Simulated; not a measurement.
# Li3C, a composed functional: a self-consistent calculation at fixed positions

Program: an electronic-structure code (development build), plane waves with its own PAW datasets. The cell is a known structure type with other elements put in, at an estimated volume. It was generated, and needn't be a real material.

## Input

Lengths are in Å, energies in eV and positions fractional. Keys for the starting density, mixing and convergence are left out.

```yaml
crystal:
  lattice:
    - [0.0, 2.895758, 2.895758]
    - [2.895758, 0.0, 2.895758]
    - [2.895758, 2.895758, 0.0]
  atoms:
    - { symbol: Li, position: [0.25, 0.25, 0.25] }
    - { symbol: Li, position: [0.75, 0.75, 0.75] }
    - { symbol: Li, position: [0.5, 0.5, 0.5] }
    - { symbol: C, position: [0.0, 0.0, 0.0] }
kpoints:
  mp_grid: { grid: [5, 5, 5], shift: [0.0, 0.0, 0.0] }
magnetization:
  spin_polarized: false
scf:
  occupations: { method: fermi_dirac }
  lower_state_search: "off"
hamiltonian:
  pseudopotentials: { kind: paw }
  xc: { exchange: { b88: 0.31, rpw86: 0.69 }, correlation: vwn5 }
basis:
  ecutwfc: 420
```

## Result

- Free energy: -882.2124 eV per cell, -220.5531 eV per atom (its zero depends on the PAW datasets)
- Energy extrapolated to zero smearing: -882.1825 eV per cell
- Valence electrons: 13
- k-points at the start of the run: 10
- Spin: not polarised

Electrons near each atom are the smooth valence density's integral over a sphere (radii in Å: Li 1.40, C 1.06). The spheres may overlap, only waves up to 11 Å⁻¹ are summed, and the values aren't ionic charges.

| Atom | Electrons |
|---|---|
| Li 1 | 2.76 |
| Li 2 | 2.76 |
| Li 3 | 2.58 |
| C 4 | 3.34 |

Long-wave Fourier components of the smooth valence density, as its integral over the cell times exp(-iG·r), in electrons:

| h k l | d, Å | Re | Im |
|---|---|---|---|
| 0 1 0 | 3.344 | 0.81 | 0.00 |
| 1 0 0 | 3.344 | 0.81 | 0.00 |
| 1 1 1 | 3.344 | 0.81 | 0.00 |
| 0 0 1 | 3.344 | 0.81 | 0.00 |
| 0 1 1 | 2.896 | 0.42 | 0.00 |
| 1 0 1 | 2.896 | 0.42 | 0.00 |
| 1 1 0 | 2.896 | 0.42 | 0.00 |
| 1 1 2 | 2.048 | 5.66 | 0.00 |
| 1 2 1 | 2.048 | 5.66 | 0.00 |
| 1 -1 0 | 2.048 | 5.66 | 0.00 |
| 2 1 1 | 2.048 | 5.66 | 0.00 |
| 0 1 -1 | 2.048 | 5.66 | 0.00 |
| 1 0 -1 | 2.048 | 5.66 | 0.00 |
| 0 1 2 | 1.746 | -0.71 | 0.00 |

This state isn't known to be the ground state.
